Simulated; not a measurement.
# CsCl, BLYP with spin-orbit coupling: a self-consistent calculation at fixed positions

Program: an electronic-structure code (development build), plane waves with its own PAW datasets. The cell matches entry 9009743 of the Crystallography Open Database, at 1.010 times its volume per atom.

## Input

Lengths are in Å, energies in eV and positions fractional. Keys for the starting density, mixing and convergence are left out.

```yaml
crystal:
  lattice:
    - [4.12848, 0.0, 0.0]
    - [0.0, 4.12848, 0.0]
    - [0.0, 0.0, 4.12848]
  atoms:
    - { symbol: Cs, position: [0.0, 0.0, 0.0] }
    - { symbol: Cl, position: [0.5, 0.5, 0.5] }
kpoints:
  mp_grid: { grid: [4, 4, 4], shift: [0.0, 0.0, 0.0] }
magnetization:
  noncollinear: true
  spin_orbit: true
scf:
  occupations: { method: fermi_dirac }
hamiltonian:
  pseudopotentials: { kind: paw_fr }
  xc: blyp
basis:
  ecutwfc: 420
```

## Result

- Free energy: -6782.2197 eV per cell, -3391.1099 eV per atom (its zero depends on the PAW datasets)
- Energy extrapolated to zero smearing: -6782.2197 eV per cell
- Valence electrons: 16
- k-points at the start of the run: 10
- Spin: spinor wavefunctions, with every site's spin moment under 0.01 μB

Electrons near each atom are the smooth valence density's integral over a sphere (radii in Å: Cs 1.40, Cl 1.28). The spheres may overlap, only waves up to 11 Å⁻¹ are summed, and the values aren't ionic charges.

| Atom | Electrons |
|---|---|
| Cs 1 | 6.69 |
| Cl 2 | 6.22 |

Long-wave Fourier components of the smooth valence density, as its integral over the cell times exp(-iG·r), in electrons:

| h k l | d, Å | Re | Im |
|---|---|---|---|
| 0 0 1 | 4.128 | -0.21 | 0.00 |
| 0 1 0 | 4.128 | -0.21 | 0.00 |
| 1 0 0 | 4.128 | -0.21 | 0.00 |
| 0 1 1 | 2.919 | 6.26 | 0.00 |
| 0 1 -1 | 2.919 | 6.26 | 0.00 |
| 1 0 1 | 2.919 | 6.26 | 0.00 |
| 1 0 -1 | 2.919 | 6.26 | 0.00 |
| 1 1 0 | 2.919 | 6.26 | 0.00 |
| 1 -1 0 | 2.919 | 6.26 | 0.00 |
| 1 1 1 | 2.384 | -0.66 | 0.00 |
| 1 1 -1 | 2.384 | -0.66 | 0.00 |
| 1 -1 1 | 2.384 | -0.66 | 0.00 |
| 1 -1 -1 | 2.384 | -0.66 | 0.00 |
| 0 0 2 | 2.064 | 2.29 | 0.00 |

This state isn't known to be the ground state.
